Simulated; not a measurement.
# Tm2Ni2SiC, a composed functional +U: a self-consistent calculation at fixed positions

Program: an electronic-structure code (development build), plane waves with its own PAW datasets. The cell is a known structure type with other elements put in, then strained and with its atoms displaced. It was generated, and needn't be a real material.

## Input

Lengths are in Å, energies in eV and positions fractional. Keys for the starting density, mixing and convergence are left out.

```yaml
crystal:
  lattice:
    - [-1.868197, 2.86037, 4.177508]
    - [3.73356, -0.000126, -0.00118]
    - [1.868005, 2.858794, -4.176515]
  atoms:
    - { symbol: Tm, position: [0.318479, 0.800758, 0.716351], spin: -2.0 }
    - { symbol: Tm, position: [0.692515, 0.178378, 0.290176], spin: -2.0 }
    - { symbol: Ni, position: [0.782314, 0.475517, 0.813249], spin: 2.0 }
    - { symbol: Ni, position: [0.211248, 0.549034, 0.183053], spin: 2.0 }
    - { symbol: Si, position: [0.019113, 0.958216, 0.012212], spin: 0.0 }
    - { symbol: C, position: [0.47771, 0.475979, 0.489884], spin: 0.0 }
kpoints:
  mp_grid: { grid: [4, 5, 4], shift: [0.5, 0.5, 0.5] }
magnetization:
  spin_polarized: true
scf:
  occupations: { method: fermi_dirac }
hamiltonian:
  pseudopotentials: { kind: paw }
  xc:
    exchange: { pbe: { weight: 1.0, kappa: 1.273, mu: 0.1522 } }
    correlation: { pbe: 1.0 }
  hubbard:
    projectors: all-electron-ortho-atomic
    sites: [{ species: Tm, l: f, u_eff: 4.47 }]
basis:
  ecutwfc: 420
```

## Result

- Free energy: -38153.5617 eV per cell, -6358.9269 eV per atom (its zero depends on the PAW datasets)
- Energy extrapolated to zero smearing: -38153.4513 eV per cell
- Valence electrons: 90
- k-points at the start of the run: 40
- Spin: collinear
- Total spin moment of the cell: about -3.0 μB

Electrons near each atom are the smooth valence density's integral over a sphere (radii in Å: Tm 1.40, Ni 1.38, Si 1.40, C 1.06). The spheres may overlap, only waves up to 11 Å⁻¹ are summed, and the values aren't ionic charges. The spin moments are the program's own, from other spheres that don't overlap.

| Atom | Electrons | Spin moment, μB |
|---|---|---|
| Tm 1 | 21.01 | -1.49 |
| Tm 2 | 21.00 | -1.44 |
| Ni 3 | 18.57 | -0.01 |
| Ni 4 | 19.07 | -0.01 |
| Si 5 | 4.45 | 0.00 |
| C 6 | 4.11 | 0.00 |

Long-wave Fourier components of the smooth valence density, as its integral over the cell times exp(-iG·r), in electrons:

| h k l | d, Å | Re | Im |
|---|---|---|---|
| 1 0 0 | 4.720 | -8.59 | -0.09 |
| 0 0 1 | 4.718 | 3.06 | -0.07 |
| 1 0 -1 | 4.176 | 5.79 | 0.82 |
| 1 -1 -1 | 3.409 | -21.9 | -3.46 |
| 0 1 0 | 3.408 | -16.6 | 3.02 |
| 1 -1 0 | 3.126 | -40.7 | 1.49 |
| 0 1 1 | 3.126 | -33.1 | -0.30 |
| 1 0 1 | 2.860 | 12.0 | -2.08 |
| 2 0 -1 | 2.504 | 23.5 | -1.61 |
| 2 -1 -1 | 2.504 | 18.2 | -3.38 |
| 1 -1 -2 | 2.503 | 18.5 | -2.54 |
| 1 0 -2 | 2.503 | 33.7 | 0.07 |
| 1 1 0 | 2.502 | 22.4 | 1.26 |
| 0 1 -1 | 2.502 | 10.5 | 3.70 |

A later search on this cell and these settings reached a state 7.7 meV per atom lower, so the state above isn't the ground state. An open f shell has many self-consistent states, and a run often ends in a higher one.
